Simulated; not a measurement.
# CeSi2Cr2C, PBE: a self-consistent calculation at fixed positions

Program: an electronic-structure code (development build), plane waves with its own PAW datasets. The cell is disordered. It was generated, and needn't be a real material.

## Input

Lengths are in Å, energies in eV and positions fractional. Keys for the starting density, mixing and convergence are left out.

```yaml
crystal:
  lattice:
    - [4.36512, -0.016317, 0.358501]
    - [0.76014, 4.898155, -0.081218]
    - [0.657638, -0.823189, 4.270946]
  atoms:
    - { symbol: Ce, position: [0.872231, 0.829238, 0.814843] }
    - { symbol: Si, position: [0.449664, 0.904447, 0.398201] }
    - { symbol: Si, position: [0.474672, 0.535066, 0.595705] }
    - { symbol: Cr, position: [0.274236, 0.229177, 0.889324] }
    - { symbol: Cr, position: [0.988268, 0.257191, 0.458091] }
    - { symbol: C, position: [0.539835, 0.235547, 0.234053] }
kpoints:
  mp_grid: { grid: [4, 4, 4], shift: [0.0, 0.5, 0.0] }
magnetization:
  spin_polarized: false
scf:
  occupations: { method: fermi_dirac }
  lower_state_search: "off"
hamiltonian:
  pseudopotentials: { kind: paw }
  xc: pbe
basis:
  ecutwfc: 420
```

## Result

- Free energy: -14849.5981 eV per cell, -2474.9330 eV per atom (its zero depends on the PAW datasets)
- Energy extrapolated to zero smearing: -14849.4809 eV per cell
- Valence electrons: 52
- k-points at the start of the run: 32
- Spin: not polarised

Electrons near each atom are the smooth valence density's integral over a sphere (radii in Å: Ce 1.40, Si 1.40, Cr 1.40, C 1.06). The spheres may overlap, only waves up to 11 Å⁻¹ are summed, and the values aren't ionic charges.

| Atom | Electrons |
|---|---|
| Ce 1 | 9.71 |
| Si 2 | 4.10 |
| Si 3 | 4.27 |
| Cr 4 | 13.76 |
| Cr 5 | 13.66 |
| C 6 | 3.83 |

Long-wave Fourier components of the smooth valence density, as its integral over the cell times exp(-iG·r), in electrons:

| h k l | d, Å | Re | Im |
|---|---|---|---|
| 0 1 0 | 4.783 | 4.76 | -17.7 |
| 1 0 0 | 4.180 | 7.39 | -5.36 |
| 0 0 1 | 4.177 | -2.54 | 7.83 |
| 0 1 -1 | 3.558 | 6.07 | 1.14 |
| 1 1 0 | 3.508 | -10.7 | -3.29 |
| 1 0 1 | 3.440 | -3.90 | -3.62 |
| 1 -1 0 | 2.879 | 11.0 | 3.86 |
| 0 1 1 | 2.851 | 0.34 | 3.91 |
| 1 -1 1 | 2.819 | 11.9 | -0.54 |
| 1 1 1 | 2.768 | -11.8 | 4.68 |
| 1 0 -1 | 2.630 | -11.1 | -6.78 |
| 1 1 -1 | 2.612 | -3.61 | 16.6 |
| 0 2 0 | 2.392 | -17.9 | 0.83 |
| 0 2 -1 | 2.305 | 1.14 | 0.71 |

This state isn't known to be the ground state.
